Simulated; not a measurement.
# Sb2EuNi2, r2SCAN: a self-consistent calculation at fixed positions

Program: an electronic-structure code (development build), plane waves with its own PAW datasets. The cell is a known structure type with other elements put in, at an estimated volume. It was generated, and needn't be a real material.

## Input

Lengths are in Å, energies in eV and positions fractional. Keys for the starting density, mixing and convergence are left out.

```yaml
crystal:
  lattice:
    - [0.0, 4.39263617, 0.0]
    - [4.39263617, 0.0, 0.0]
    - [2.19631758, 2.19631758, -5.06508282]
  atoms:
    - { symbol: Sb, position: [0.375, 0.375, 0.25] }
    - { symbol: Sb, position: [0.625, 0.625, 0.75] }
    - { symbol: Eu, position: [0.0, 0.0, 0.0] }
    - { symbol: Ni, position: [0.75, 0.25, 0.5] }
    - { symbol: Ni, position: [0.25, 0.75, 0.5] }
kpoints:
  mp_grid: { grid: [5, 5, 4], shift: [0.5, 0.5, 0.0] }
magnetization:
  spin_polarized: false
scf:
  occupations: { method: fermi_dirac }
  lower_state_search: standard
hamiltonian:
  pseudopotentials: { kind: paw }
  xc: r2scan
basis:
  ecutwfc: 500
```

## Result

- Free energy: -33464.1608 eV per cell, -6692.8322 eV per atom (its zero depends on the PAW datasets)
- Energy extrapolated to zero smearing: -33464.0886 eV per cell
- Valence electrons: 83
- k-points at the start of the run: 33
- Spin: not polarised

Electrons near each atom are the smooth valence density's integral over a sphere (radii in Å: Sb 1.40, Eu 1.40, Ni 1.38). The spheres may overlap, only waves up to 11 Å⁻¹ are summed, and the values aren't ionic charges.

| Atom | Electrons |
|---|---|
| Sb 1 | 13.46 |
| Sb 2 | 13.46 |
| Eu 3 | 14.71 |
| Ni 4 | 17.81 |
| Ni 5 | 17.81 |

Long-wave Fourier components of the smooth valence density, as the integral over the cell of the density times exp(-iG·r), in electrons:

| h k l | d, Å | Re | Im |
|---|---|---|---|
| 0 0 1 | 5.065 | -19.1 | 0.00 |
| 0 1 1 | 4.030 | -3.47 | 0.00 |
| 1 0 1 | 4.030 | -3.47 | 0.00 |
| 0 1 0 | 4.030 | -3.47 | 0.00 |
| 1 0 0 | 4.030 | -3.47 | 0.00 |
| 1 1 1 | 3.106 | 0.29 | 0.00 |
| 1 -1 0 | 3.106 | 0.28 | 0.00 |
| 0 1 2 | 2.677 | 19.9 | 0.00 |
| 0 1 -1 | 2.677 | 19.9 | 0.00 |
| 1 0 2 | 2.677 | 19.9 | 0.00 |
| 1 0 -1 | 2.677 | 19.9 | 0.00 |
| 1 1 0 | 2.648 | 34.1 | 0.00 |
| 1 1 2 | 2.648 | 34.1 | 0.00 |
| 1 -1 1 | 2.648 | 34.1 | 0.00 |

This state isn't known to be the ground state. Spin polarisation was switched off, and a magnetic state may lie much lower.
